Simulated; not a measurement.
# TlCNH2, r2SCAN: a self-consistent calculation at fixed positions

Program: an electronic-structure code (development build), plane waves with its own PAW datasets. The system is an isolated atom, molecule or cluster in a periodic box.

## Input

Lengths are in Å, energies in eV and positions fractional. Keys for the starting density, mixing and convergence are left out.

```yaml
crystal:
  lattice:
    - [13.699933, 0.0, 0.0]
    - [0.0, 13.699933, 0.0]
    - [0.0, 0.0, 13.699933]
  atoms:
    - { symbol: Tl, position: [0.5, 0.5, 0.5] }
    - { symbol: C, position: [0.647986668, 0.5, 0.560795411] }
    - { symbol: "N", position: [0.726307072, 0.5, 0.59297075] }
    - { symbol: H, position: [0.446385169, 0.592863612, 0.544051748] }
    - { symbol: H, position: [0.446385169, 0.407136388, 0.544051748] }
kpoints:
  mp_grid: { grid: [1, 1, 1], shift: [0.0, 0.0, 0.0] }
magnetization:
  spin_polarized: false
scf:
  occupations: { method: fermi_dirac }
  lower_state_search: "off"
hamiltonian:
  pseudopotentials: { kind: paw }
  xc: r2scan
basis:
  ecutwfc: 500
```

## Result

- Free energy: -12121.7657 eV per cell, -2424.3531 eV per atom (its zero depends on the PAW datasets)
- Energy extrapolated to zero smearing: -12121.7657 eV per cell
- Valence electrons: 24
- k-points at the start of the run: 1
- Spin: not polarised

Electrons near each atom are the smooth valence density's integral over a sphere (radii in Å: Tl 1.40, C 1.06, N 1.02, H 0.66). The spheres may overlap, only waves up to 11 Å⁻¹ are summed, and the values aren't ionic charges.

| Atom | Electrons |
|---|---|
| Tl 1 | 11.62 |
| C 2 | 4.62 |
| N 3 | 5.23 |
| H 4 | 0.71 |
| H 5 | 0.71 |

Long-wave Fourier components of the smooth valence density, as its integral over the cell times exp(-iG·r), in electrons:

| h k l | d, Å | Re | Im |
|---|---|---|---|
| 0 0 1 | 13.700 | -22.1 | 4.95 |
| 0 1 0 | 13.700 | -22.9 | 0.00 |
| 1 0 0 | 13.700 | -17.2 | 7.54 |
| 0 1 1 | 9.687 | 21.1 | -4.73 |
| 0 1 -1 | 9.687 | 21.1 | 4.73 |
| 1 0 1 | 9.687 | 12.6 | -8.14 |
| 1 0 -1 | 9.687 | 20.1 | -4.49 |
| 1 1 0 | 9.687 | 16.3 | -7.46 |
| 1 -1 0 | 9.687 | 16.3 | -7.46 |
| 1 1 1 | 7.910 | -11.9 | 7.95 |
| 1 1 -1 | 7.910 | -19.2 | 4.57 |
| 1 -1 1 | 7.910 | -11.9 | 7.95 |
| 1 -1 -1 | 7.910 | -19.2 | 4.57 |
| 0 0 2 | 6.850 | 17.3 | -8.03 |

This state isn't known to be the ground state.
